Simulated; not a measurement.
# Bi2Te2S, PBE: a self-consistent calculation at fixed positions

Program: an electronic-structure code (development build), plane waves with its own PAW datasets. The cell matches entry 1011150 of the Crystallography Open Database, at 1.035 times its volume per atom.

## Input

Lengths are in Å, energies in eV and positions fractional. Keys for the starting density, mixing and convergence are left out.

```yaml
crystal:
  lattice:
    - [0.914185, -4.269743, 0.0]
    - [0.914185, -2.037003, -3.752514]
    - [9.513933, 4.269743, 0.0]
  atoms:
    - { symbol: Bi, position: [0.784, 0.608, 0.176] }
    - { symbol: Bi, position: [0.216, 0.392, 0.824] }
    - { symbol: Te, position: [0.576, 0.212, 0.364] }
    - { symbol: Te, position: [0.424, 0.788, 0.636] }
    - { symbol: S, position: [0.0, 0.0, 0.0] }
kpoints:
  mp_grid: { grid: [5, 5, 2], shift: [0.5, 0.0, 0.5] }
magnetization:
  spin_polarized: false
scf:
  occupations: { method: fermi_dirac }
  lower_state_search: "off"
hamiltonian:
  pseudopotentials: { kind: paw }
  xc: pbe
basis:
  ecutwfc: 420
```

## Result

- Free energy: -39656.3788 eV per cell, -7931.2758 eV per atom (its zero depends on the PAW datasets)
- Energy extrapolated to zero smearing: -39656.3779 eV per cell
- Valence electrons: 68
- k-points at the start of the run: 15
- Spin: not polarised

Electrons near each atom are the smooth valence density's integral over a sphere (radii in Å: Bi 1.40, Te 1.40, S 1.32). The spheres may overlap, only waves up to 11 Å⁻¹ are summed, and the values aren't ionic charges.

| Atom | Electrons |
|---|---|
| Bi 1 | 12.59 |
| Bi 2 | 12.59 |
| Te 3 | 13.99 |
| Te 4 | 13.99 |
| S 5 | 5.15 |

Long-wave Fourier components of the smooth valence density, as its integral over the cell times exp(-iG·r), in electrons:

| h k l | d, Å | Re | Im |
|---|---|---|---|
| 0 0 1 | 10.119 | -1.76 | 0.00 |
| 0 0 2 | 5.059 | -12.8 | 0.00 |
| 0 1 0 | 3.752 | -6.09 | 0.00 |
| 1 0 -1 | 3.752 | -6.09 | 0.00 |
| 1 1 0 | 3.752 | -6.09 | 0.00 |
| 0 1 1 | 3.669 | -11.9 | 0.00 |
| 1 0 0 | 3.669 | -11.9 | 0.00 |
| 1 1 -1 | 3.669 | -11.9 | 0.00 |
| 1 1 1 | 3.385 | -0.88 | 0.00 |
| 0 1 -1 | 3.385 | -0.88 | 0.00 |
| 1 0 -2 | 3.385 | -0.87 | 0.00 |
| 0 0 3 | 3.373 | 3.22 | 0.00 |
| 0 1 2 | 3.210 | 37.6 | 0.00 |
| 1 0 1 | 3.210 | 37.6 | 0.00 |

This state isn't known to be the ground state.
